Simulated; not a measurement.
# BaNbO3, r2SCAN: a self-consistent calculation at fixed positions

Program: an electronic-structure code (development build), plane waves with its own PAW datasets. The cell matches entry 2002122 of the Crystallography Open Database, at 0.970 times its volume per atom.

## Input

Lengths are in Å, energies in eV and positions fractional. Keys for the starting density, mixing and convergence are left out.

```yaml
crystal:
  lattice:
    - [3.9982788, 0.0, 0.0]
    - [0.0, 3.9982788, 0.0]
    - [0.0, 0.0, 3.9982788]
  atoms:
    - { symbol: Ba, position: [0.5, 0.5, 0.5] }
    - { symbol: Nb, position: [0.0, 0.0, 0.0] }
    - { symbol: O, position: [0.0, 0.0, 0.5] }
    - { symbol: O, position: [0.5, 0.0, 0.0] }
    - { symbol: O, position: [0.0, 0.5, 0.0] }
kpoints:
  mp_grid: { grid: [5, 5, 5], shift: [0.5, 0.5, 0.5] }
magnetization:
  spin_polarized: false
scf:
  occupations: { method: fermi_dirac }
  lower_state_search: "off"
hamiltonian:
  pseudopotentials: { kind: paw }
  xc: r2scan
basis:
  ecutwfc: 500
```

## Result

- Free energy: -12241.4762 eV per cell, -2448.2952 eV per atom (its zero depends on the PAW datasets)
- Energy extrapolated to zero smearing: -12241.4669 eV per cell
- Valence electrons: 41
- k-points at the start of the run: 10
- Spin: not polarised

Electrons near each atom are the smooth valence density's integral over a sphere (radii in Å: Ba 1.40, Nb 1.40, O 0.95). The spheres may overlap, only waves up to 11 Å⁻¹ are summed, and the values aren't ionic charges.

| Atom | Electrons |
|---|---|
| Ba 1 | 7.45 |
| Nb 2 | 12.17 |
| O 3 | 5.83 |
| O 4 | 5.83 |
| O 5 | 5.83 |

Long-wave Fourier components of the smooth valence density, as its integral over the cell times exp(-iG·r), in electrons:

| h k l | d, Å | Re | Im |
|---|---|---|---|
| 0 0 1 | 3.998 | 8.56 | 0.00 |
| 0 1 0 | 3.998 | 8.56 | 0.00 |
| 1 0 0 | 3.998 | 8.56 | 0.00 |
| 0 1 1 | 2.827 | 4.96 | 0.00 |
| 0 1 -1 | 2.827 | 4.96 | 0.00 |
| 1 0 1 | 2.827 | 4.96 | 0.00 |
| 1 0 -1 | 2.827 | 4.96 | 0.00 |
| 1 1 0 | 2.827 | 4.96 | 0.00 |
| 1 -1 0 | 2.827 | 4.96 | 0.00 |
| 1 1 1 | 2.308 | -7.95 | 0.00 |
| 1 1 -1 | 2.308 | -7.95 | 0.00 |
| 1 -1 1 | 2.308 | -7.95 | 0.00 |
| 1 -1 -1 | 2.308 | -7.95 | 0.00 |
| 0 0 2 | 1.999 | 13.8 | 0.00 |

This state isn't known to be the ground state.
